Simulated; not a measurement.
# RePt2, PBE: a self-consistent calculation at fixed positions

Program: an electronic-structure code (development build), plane waves with its own PAW datasets. The cell is a known structure type with other elements put in, at an estimated volume. It was generated, and needn't be a real material.

## Input

Lengths are in Å, energies in eV and positions fractional. Keys for the starting density, mixing and convergence are left out.

```yaml
crystal:
  lattice:
    - [0.0, 2.723603, 2.723603]
    - [2.723603, 0.0, 2.723603]
    - [2.723603, 2.723603, 0.0]
  atoms:
    - { symbol: Re, position: [0.0, 0.0, 0.0] }
    - { symbol: Pt, position: [0.25, 0.25, 0.25] }
    - { symbol: Pt, position: [0.75, 0.75, 0.75] }
kpoints:
  mp_grid: { grid: [6, 6, 6], shift: [0.0, 0.0, 0.0] }
magnetization:
  spin_polarized: false
scf:
  occupations: { method: fermi_dirac }
  lower_state_search: "off"
hamiltonian:
  pseudopotentials: { kind: paw }
  xc: pbe
basis:
  ecutwfc: 420
```

## Result

- Free energy: -35907.8762 eV per cell, -11969.2921 eV per atom (its zero depends on the PAW datasets)
- Energy extrapolated to zero smearing: -35907.8155 eV per cell
- Valence electrons: 51
- k-points at the start of the run: 16
- Spin: not polarised

Electrons near each atom are the smooth valence density's integral over a sphere (radii in Å: Re 1.40, Pt 1.40). The spheres may overlap, only waves up to 11 Å⁻¹ are summed, and the values aren't ionic charges.

| Atom | Electrons |
|---|---|
| Re 1 | 15.24 |
| Pt 2 | 18.04 |
| Pt 3 | 18.04 |

Long-wave Fourier components of the smooth valence density, as its integral over the cell times exp(-iG·r), in electrons:

| h k l | d, Å | Re | Im |
|---|---|---|---|
| 0 0 1 | 3.145 | 8.67 | 0.00 |
| 0 1 0 | 3.145 | 8.67 | 0.00 |
| 1 0 0 | 3.145 | 8.67 | 0.00 |
| 1 1 1 | 3.145 | 8.67 | 0.00 |
| 0 1 1 | 2.724 | -12.3 | 0.00 |
| 1 0 1 | 2.724 | -12.3 | 0.00 |
| 1 1 0 | 2.724 | -12.3 | 0.00 |
| 0 1 -1 | 1.926 | 16.1 | 0.00 |
| 1 0 -1 | 1.926 | 16.1 | 0.00 |
| 1 1 2 | 1.926 | 16.1 | 0.00 |
| 1 2 1 | 1.926 | 16.1 | 0.00 |
| 1 -1 0 | 1.926 | 16.1 | 0.00 |
| 2 1 1 | 1.926 | 16.1 | 0.00 |
| 0 1 2 | 1.642 | 2.84 | 0.00 |

This state isn't known to be the ground state.
